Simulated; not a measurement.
# Ni4In16F4, r2SCAN: a self-consistent calculation at fixed positions

Program: an electronic-structure code (development build), plane waves with its own PAW datasets. The cell is a slab in vacuum. It was generated, and needn't be a real material.

## Input

Lengths are in Å, energies in eV and positions fractional. Keys for the starting density, mixing and convergence are left out.

```yaml
crystal:
  lattice:
    - [4.326991, 0.0, 0.0]
    - [2.237827, 8.067831, 0.0]
    - [0.0, 0.0, 29.85525017]
  atoms:
    - { symbol: Ni, position: [0.737547, 0.432475, 0.35341821] }
    - { symbol: Ni, position: [0.777445, 0.456975, 0.59046391] }
    - { symbol: Ni, position: [0.227648, 0.543248, 0.47417924] }
    - { symbol: Ni, position: [0.260868, 0.508798, 0.71529296] }
    - { symbol: In, position: [0.866876, 0.177756, 0.35452133] }
    - { symbol: In, position: [0.987418, 0.086841, 0.5921957] }
    - { symbol: In, position: [0.029439, 0.835006, 0.47534111] }
    - { symbol: In, position: [0.100057, 0.848789, 0.7069792] }
    - { symbol: In, position: [0.513865, 0.006985, 0.41313847] }
    - { symbol: In, position: [0.537132, 0.990776, 0.64674483] }
    - { symbol: In, position: [0.478123, 0.014361, 0.29701905] }
    - { symbol: In, position: [0.512686, 0.978836, 0.5346802] }
    - { symbol: F, position: [0.138718, 0.774979, 0.3626434] }
    - { symbol: F, position: [0.126727, 0.747613, 0.59230146] }
    - { symbol: F, position: [0.871014, 0.231329, 0.47604837] }
    - { symbol: F, position: [0.893307, 0.246531, 0.70751093] }
    - { symbol: In, position: [0.34072, 0.367419, 0.40262583] }
    - { symbol: In, position: [0.391057, 0.356546, 0.6374014] }
    - { symbol: In, position: [0.728852, 0.630124, 0.28470704] }
    - { symbol: In, position: [0.70838, 0.626824, 0.51820545] }
    - { symbol: In, position: [0.724816, 0.633915, 0.42842859] }
    - { symbol: In, position: [0.761434, 0.614723, 0.66337749] }
    - { symbol: In, position: [0.308686, 0.3631, 0.29605768] }
    - { symbol: In, position: [0.360319, 0.368944, 0.54720666] }
kpoints:
  mp_grid: { grid: [4, 3, 1], shift: [0.5, 0.0, 0.0] }
magnetization:
  spin_polarized: false
scf:
  occupations: { method: methfessel_paxton, width: 0.1548 }
  lower_state_search: "off"
hamiltonian:
  pseudopotentials: { kind: paw }
  xc: r2scan
efield:
  axis: 3
  dipole_correction: true
  amplitude: -0.275
basis:
  ecutwfc: 500
```

## Result

- Free energy: -116399.2702 eV per cell, -4849.9696 eV per atom (its zero depends on the PAW datasets)
- Energy extrapolated to zero smearing: -116399.2672 eV per cell
- Valence electrons: 308
- k-points at the start of the run: 6
- Spin: not polarised

Electrons near each atom are the smooth valence density's integral over a sphere (radii in Å: Ni 1.38, In 1.40, F 0.96). The spheres may overlap, only waves up to 11 Å⁻¹ are summed, and the values aren't ionic charges.

| Atom | Electrons |
|---|---|
| Ni 1 | 18.11 |
| Ni 2 | 17.71 |
| Ni 3 | 17.88 |
| Ni 4 | 17.20 |
| In 5 | 11.90 |
| In 6 | 11.48 |
| In 7 | 11.61 |
| In 8 | 11.32 |
| In 9 | 11.37 |
| In 10 | 11.48 |
| In 11 | 11.35 |
| In 12 | 11.46 |
| F 13 | 6.61 |
| F 14 | 6.63 |
| F 15 | 6.62 |
| F 16 | 6.60 |
| In 17 | 11.57 |
| In 18 | 11.52 |
| In 19 | 11.32 |
| In 20 | 11.66 |
| In 21 | 11.54 |
| In 22 | 11.46 |
| In 23 | 11.48 |
| In 24 | 11.53 |

Long-wave Fourier components of the smooth valence density, as its integral over the cell times exp(-iG·r), in electrons:

| h k l | d, Å | Re | Im |
|---|---|---|---|
| 0 0 1 | 29.855 | -206 | 3.73 |
| 0 0 2 | 14.928 | 17.4 | -2.62 |
| 0 0 3 | 9.952 | 63.4 | -0.46 |
| 0 1 0 | 8.068 | -53.1 | -4.59 |
| 0 1 1 | 7.788 | 22.9 | -1.44 |
| 0 1 -1 | 7.788 | 44.1 | 4.31 |
| 0 0 4 | 7.464 | -13.5 | -0.68 |
| 0 1 2 | 7.098 | 5.63 | 7.44 |
| 0 1 -2 | 7.098 | -6.06 | 10.9 |
| 0 1 3 | 6.267 | 4.22 | -16.4 |
| 0 1 -3 | 6.267 | -20.3 | -31.7 |
| 0 0 5 | 5.971 | -35.5 | 4.37 |
| 0 1 4 | 5.479 | -33.2 | 27.0 |
| 0 1 -4 | 5.479 | 20.3 | 35.5 |

This state isn't known to be the ground state.
